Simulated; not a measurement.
# In2Ni2, PBE: a self-consistent calculation at fixed positions

Program: an electronic-structure code (development build), plane waves with its own PAW datasets. The cell is a crystal's, with a point defect. It was generated, and needn't be a real material.

## Input

Lengths are in Å, energies in eV and positions fractional. Keys for the starting density, mixing and convergence are left out.

```yaml
crystal:
  lattice:
    - [2.184358, 3.726773, 0.020913]
    - [-2.16224, 3.714004, 0.003279]
    - [0.021284, 0.016858, 5.152663]
  atoms:
    - { symbol: In, position: [0.057276, 0.974348, 0.003711] }
    - { symbol: In, position: [0.392117, 0.3091, 0.639936] }
    - { symbol: Ni, position: [0.381606, 0.330527, 0.149375] }
    - { symbol: Ni, position: [0.640803, 0.662981, 0.872789] }
kpoints:
  mp_grid: { grid: [5, 5, 4], shift: [0.5, 0.0, 0.5] }
magnetization:
  spin_polarized: false
scf:
  occupations: { method: fermi_dirac }
  lower_state_search: "off"
hamiltonian:
  pseudopotentials: { kind: paw }
  xc: pbe
basis:
  ecutwfc: 420
```

## Result

- Free energy: -22873.8835 eV per cell, -5718.4709 eV per atom (its zero depends on the PAW datasets)
- Energy extrapolated to zero smearing: -22873.8424 eV per cell
- Valence electrons: 62
- k-points at the start of the run: 50
- Spin: not polarised

Electrons near each atom are the smooth valence density's integral over a sphere (radii in Å: In 1.40, Ni 1.38). The spheres may overlap, only waves up to 11 Å⁻¹ are summed, and the values aren't ionic charges.

| Atom | Electrons |
|---|---|
| In 1 | 11.73 |
| In 2 | 11.57 |
| Ni 3 | 17.59 |
| Ni 4 | 17.69 |

Long-wave Fourier components of the smooth valence density, as the integral over the cell of the density times exp(-iG·r), in electrons:

| h k l | d, Å | Re | Im |
|---|---|---|---|
| 0 0 1 | 5.152 | 24.7 | 6.32 |
| 1 0 0 | 3.763 | -19.2 | -7.32 |
| 0 1 0 | 3.744 | -9.46 | -7.14 |
| 1 1 0 | 3.720 | -2.41 | 7.08 |
| 1 0 1 | 3.054 | -12.5 | -0.64 |
| 0 1 -1 | 3.034 | 12.9 | 8.83 |
| 1 1 1 | 3.026 | 18.2 | -9.78 |
| 1 0 -1 | 3.024 | 10.2 | 5.10 |
| 0 1 1 | 3.023 | -12.1 | 4.77 |
| 1 1 -1 | 3.007 | -10.5 | -4.68 |
| 0 0 2 | 2.576 | 1.27 | -5.92 |
| 1 -1 0 | 2.173 | 30.9 | -7.24 |
| 2 1 0 | 2.160 | 28.6 | -8.07 |
| 1 2 0 | 2.149 | 32.0 | -1.17 |

This state isn't known to be the ground state. Spin polarisation was switched off, and a magnetic state may lie much lower.
